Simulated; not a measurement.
# Y2Ir4N, r2SCAN: a self-consistent calculation at fixed positions

Program: an electronic-structure code (development build), plane waves with its own PAW datasets. The cell is a crystal's, with a point defect. It was generated, and needn't be a real material.

## Input

Lengths are in Å, energies in eV and positions fractional. Keys for the starting density, mixing and convergence are left out.

```yaml
crystal:
  lattice:
    - [-0.013471, 3.657309, 3.703427]
    - [3.778469, 0.006155, 3.683801]
    - [3.903574, 3.762788, -0.11895]
  atoms:
    - { symbol: "Y", position: [0.972856, 0.001389, 0.000988] }
    - { symbol: "Y", position: [0.279126, 0.250254, 0.224779] }
    - { symbol: Ir, position: [0.629187, 0.5979, 0.621097] }
    - { symbol: Ir, position: [0.107568, 0.666466, 0.594452] }
    - { symbol: Ir, position: [0.609391, 0.637426, 0.092175] }
    - { symbol: Ir, position: [0.616164, 0.136079, 0.63814] }
    - { symbol: "N", position: [0.232849, 0.262871, 0.796574] }
kpoints:
  mp_grid: { grid: [4, 4, 4], shift: [0.0, 0.0, 0.5] }
magnetization:
  spin_polarized: false
scf:
  occupations: { method: fermi_dirac }
  lower_state_search: "off"
hamiltonian:
  pseudopotentials: { kind: paw }
  xc: r2scan
basis:
  ecutwfc: 500
```

## Result

- Free energy: -55900.1645 eV per cell, -7985.7378 eV per atom (its zero depends on the PAW datasets)
- Energy extrapolated to zero smearing: -55900.0873 eV per cell
- Valence electrons: 95
- k-points at the start of the run: 32
- Spin: not polarised

Electrons near each atom are the smooth valence density's integral over a sphere (radii in Å: Y 1.40, Ir 1.40, N 1.02). The spheres may overlap, only waves up to 11 Å⁻¹ are summed, and the values aren't ionic charges.

| Atom | Electrons |
|---|---|
| Y 1 | 9.38 |
| Y 2 | 9.04 |
| Ir 3 | 16.32 |
| Ir 4 | 16.76 |
| Ir 5 | 16.22 |
| Ir 6 | 17.08 |
| N 7 | 5.81 |

Long-wave Fourier components of the smooth valence density, as its integral over the cell times exp(-iG·r), in electrons:

| h k l | d, Å | Re | Im |
|---|---|---|---|
| 0 0 1 | 4.485 | -7.96 | 15.8 |
| 1 0 0 | 4.319 | -12.1 | 8.22 |
| 1 1 1 | 4.301 | -11.7 | -13.7 |
| 0 1 0 | 4.294 | -9.95 | 7.38 |
| 0 1 1 | 3.845 | 5.55 | -2.62 |
| 1 1 0 | 3.750 | 0.26 | 1.90 |
| 1 0 1 | 3.705 | -3.77 | -0.56 |
| 1 0 -1 | 2.734 | 6.11 | 0.47 |
| 1 1 2 | 2.707 | 12.1 | -5.42 |
| 0 1 -1 | 2.670 | 5.39 | -1.69 |
| 1 2 1 | 2.638 | 6.16 | -0.54 |
| 1 -1 0 | 2.630 | 12.1 | -3.83 |
| 2 1 1 | 2.602 | 5.06 | 0.80 |
| 0 1 2 | 2.354 | 9.81 | 20.6 |

This state isn't known to be the ground state.
